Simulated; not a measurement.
# NiV2Se4, PBE: a self-consistent calculation at fixed positions

Program: an electronic-structure code (development build), plane waves with its own PAW datasets. The cell is strained, with displaced atoms. It was generated, and needn't be a real material.

## Input

Lengths are in Å, energies in eV and positions fractional. Keys for the starting density, mixing and convergence are left out.

```yaml
crystal:
  lattice:
    - [0.0146, 3.392442, 0.001615]
    - [6.337577, -1.668738, 0.055366]
    - [2.668343, 0.009187, -5.426505]
  atoms:
    - { symbol: Ni, position: [0.975562, 0.992192, 0.003084] }
    - { symbol: V, position: [0.734518, 0.500921, 0.281623] }
    - { symbol: V, position: [0.245925, 0.498424, 0.722134] }
    - { symbol: Se, position: [0.625696, 0.247063, 0.027048] }
    - { symbol: Se, position: [0.334059, 0.751146, 0.996251] }
    - { symbol: Se, position: [0.114509, 0.228261, 0.555969] }
    - { symbol: Se, position: [0.878742, 0.81272, 0.457863] }
kpoints:
  mp_grid: { grid: [6, 3, 4], shift: [0.0, 0.5, 0.0] }
magnetization:
  spin_polarized: false
scf:
  occupations: { method: fermi_dirac }
  lower_state_search: "off"
hamiltonian:
  pseudopotentials: { kind: paw }
  xc: pbe
basis:
  ecutwfc: 420
```

## Result

- Free energy: -33544.1212 eV per cell, -4792.0173 eV per atom (its zero depends on the PAW datasets)
- Energy extrapolated to zero smearing: -33544.0135 eV per cell
- Valence electrons: 108
- k-points at the start of the run: 38
- Spin: not polarised

Electrons near each atom are the smooth valence density's integral over a sphere (radii in Å: Ni 1.38, V 1.40, Se 1.40). The spheres may overlap, only waves up to 11 Å⁻¹ are summed, and the values aren't ionic charges.

| Atom | Electrons |
|---|---|
| Ni 1 | 18.10 |
| V 2 | 12.35 |
| V 3 | 12.30 |
| Se 4 | 15.25 |
| Se 5 | 15.35 |
| Se 6 | 15.27 |
| Se 7 | 15.06 |

Long-wave Fourier components of the smooth valence density, as its integral over the cell times exp(-iG·r), in electrons:

| h k l | d, Å | Re | Im |
|---|---|---|---|
| 0 1 0 | 5.718 | 1.67 | -0.18 |
| 0 0 1 | 5.450 | 13.3 | -1.15 |
| 0 1 1 | 5.238 | 19.3 | 0.39 |
| 0 1 -1 | 3.296 | 7.40 | 2.28 |
| 1 0 0 | 3.260 | 16.4 | 0.72 |
| 1 -1 0 | 3.245 | 15.7 | 2.19 |
| 0 2 1 | 3.156 | 8.90 | -3.98 |
| 0 1 2 | 3.020 | 17.9 | 1.98 |
| 1 0 1 | 2.962 | 7.59 | 2.26 |
| 1 -1 -1 | 2.954 | 0.23 | -2.95 |
| 0 2 0 | 2.859 | -9.44 | 5.81 |
| 0 0 2 | 2.725 | 34.9 | -4.54 |
| 1 0 -1 | 2.657 | -33.5 | -2.72 |
| 1 -1 1 | 2.648 | -38.4 | -2.49 |

This state isn't known to be the ground state.
